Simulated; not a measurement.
# Sn3Sc2, LDA: a self-consistent calculation at fixed positions

Program: an electronic-structure code (development build), plane waves with its own PAW datasets. The system is an isolated atom, molecule or cluster in a periodic box.

## Input

Lengths are in Å, energies in eV and positions fractional. Keys for the starting density, mixing and convergence are left out.

```yaml
crystal:
  lattice:
    - [14.314518, 0.0, 0.0]
    - [0.0, 11.62869, 0.0]
    - [0.0, 0.0, 13.252323]
  atoms:
    - { symbol: Sn, position: [0.514432165, 0.584587995, 0.512881751], spin: 0.4 }
    - { symbol: Sc, position: [0.340175519, 0.459718429, 0.607838363], spin: 0.4 }
    - { symbol: Sc, position: [0.646235831, 0.415412005, 0.622034037], spin: 0.4 }
    - { symbol: Sn, position: [0.659824481, 0.439969041, 0.389991511], spin: 0.4 }
    - { symbol: Sn, position: [0.354563218, 0.484869181, 0.377965963], spin: 0.4 }
kpoints:
  mp_grid: { grid: [1, 1, 1], shift: [0.0, 0.0, 0.0] }
magnetization:
  spin_polarized: true
scf:
  occupations: { method: fermi_dirac }
hamiltonian:
  pseudopotentials: { kind: paw }
  xc: lda
basis:
  ecutwfc: 420
```

## Result

- Free energy: -21806.3762 eV per cell, -4361.2752 eV per atom (its zero depends on the PAW datasets)
- Energy extrapolated to zero smearing: -21806.1986 eV per cell
- Valence electrons: 64
- k-points at the start of the run: 1
- Spin: collinear
- Total spin moment of the cell: about 1.8 μB

Electrons near each atom are the smooth valence density's integral over a sphere (radii in Å: Sn 1.40, Sc 1.40). The spheres may overlap, only waves up to 11 Å⁻¹ are summed, and the values aren't ionic charges. The spin moments are the program's own, from other spheres that don't overlap.

| Atom | Electrons | Spin moment, μB |
|---|---|---|
| Sn 1 | 12.16 | 0.00 |
| Sc 2 | 9.32 | 0.55 |
| Sc 3 | 9.33 | 0.53 |
| Sn 4 | 12.06 | 0.03 |
| Sn 5 | 12.07 | 0.03 |

Long-wave Fourier components of the smooth valence density, as its integral over the cell times exp(-iG·r), in electrons:

| h k l | d, Å | Re | Im |
|---|---|---|---|
| 1 0 0 | 14.315 | -41.4 | 1.44 |
| 0 0 1 | 13.252 | -49.6 | -3.40 |
| 0 1 0 | 11.629 | -56.4 | -7.14 |
| 1 0 1 | 9.725 | 32.7 | -0.04 |
| 1 0 -1 | 9.725 | 33.6 | -2.77 |
| 1 1 0 | 9.026 | 40.6 | 1.47 |
| 1 -1 0 | 9.026 | 31.9 | -0.82 |
| 0 1 1 | 8.741 | 44.1 | 7.47 |
| 0 1 -1 | 8.741 | 43.1 | -0.32 |
| 1 1 1 | 7.460 | -31.7 | -1.46 |
| 1 1 -1 | 7.460 | -32.0 | 3.12 |
| 1 -1 1 | 7.460 | -25.3 | -1.94 |
| 1 -1 -1 | 7.460 | -26.5 | 0.61 |
| 2 0 0 | 7.157 | -2.42 | -2.01 |

This state isn't known to be the ground state.
